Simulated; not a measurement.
# Ru2Zn6, PBE0: a self-consistent calculation at fixed positions

Program: an electronic-structure code (development build), plane waves with its own PAW datasets. The cell matches entry 7007706 of the Crystallography Open Database, at 1.039 times its volume per atom.

## Input

Lengths are in Å, energies in eV and positions fractional. Keys for the starting density, mixing and convergence are left out.

```yaml
crystal:
  lattice:
    - [0.0, 3.817035, 0.0]
    - [3.817035, 0.0, 0.0]
    - [1.908517, 1.908517, -7.874647]
  atoms:
    - { symbol: Ru, position: [0.11755, 0.11755, 0.7649] }
    - { symbol: Ru, position: [0.88245, 0.88245, 0.2351] }
    - { symbol: Zn, position: [0.5, 0.0, 0.0] }
    - { symbol: Zn, position: [0.0, 0.5, 0.0] }
    - { symbol: Zn, position: [0.75, 0.25, 0.5] }
    - { symbol: Zn, position: [0.25, 0.75, 0.5] }
    - { symbol: Zn, position: [0.62872, 0.62872, 0.74256] }
    - { symbol: Zn, position: [0.37128, 0.37128, 0.25744] }
kpoints:
  mp_grid: { grid: [3, 3, 2], shift: [0, 0, 0] }
magnetization:
  spin_polarized: false
scf:
  occupations: { method: fermi_dirac }
hamiltonian:
  pseudopotentials: { kind: paw }
  xc: pbe0
basis:
  ecutwfc: 420
```

## Result

The hybrid ran on the mesh above. Its free energy and density were then corrected to a 5×5×3 mesh, by adding the change that a PBE run showed between the two meshes.

- Free energy: -31674.9349 eV per cell, -3959.3669 eV per atom (its zero depends on the PAW datasets)
- Valence electrons: 104
- k-points at the start of the run: 8
- Spin: not polarised

Electrons near each atom are the smooth valence density's integral over a sphere (radii in Å: Ru 1.40, Zn 1.40). The spheres may overlap, only waves up to 11 Å⁻¹ are summed, and the values aren't ionic charges.

| Atom | Electrons |
|---|---|
| Ru 1 | 15.14 |
| Ru 2 | 15.14 |
| Zn 3 | 11.56 |
| Zn 4 | 11.56 |
| Zn 5 | 11.44 |
| Zn 6 | 11.44 |
| Zn 7 | 11.43 |
| Zn 8 | 11.43 |

Long-wave Fourier components of the smooth valence density, as the integral over the cell of the density times exp(-iG·r), in electrons:

| h k l | d, Å | Re | Im |
|---|---|---|---|
| 0 0 1 | 7.875 | 1.69 | 0.00 |
| 0 0 2 | 3.937 | -4.08 | 0.00 |
| 1 0 0 | 3.710 | 4.06 | 0.00 |
| 0 1 0 | 3.710 | 4.06 | 0.00 |
| 0 1 1 | 3.710 | 4.06 | 0.00 |
| 1 0 1 | 3.710 | 4.06 | 0.00 |
| 0 1 2 | 3.087 | 1.03 | 0.00 |
| 0 1 -1 | 3.087 | 1.02 | 0.00 |
| 1 0 2 | 3.087 | 1.03 | 0.00 |
| 1 0 -1 | 3.087 | 1.02 | 0.00 |
| 1 1 1 | 2.699 | 1.42 | 0.00 |
| 1 -1 0 | 2.699 | 1.39 | 0.00 |
| 0 0 3 | 2.625 | -2.53 | 0.00 |
| 1 1 0 | 2.553 | 0.77 | 0.00 |

This state isn't known to be the ground state.
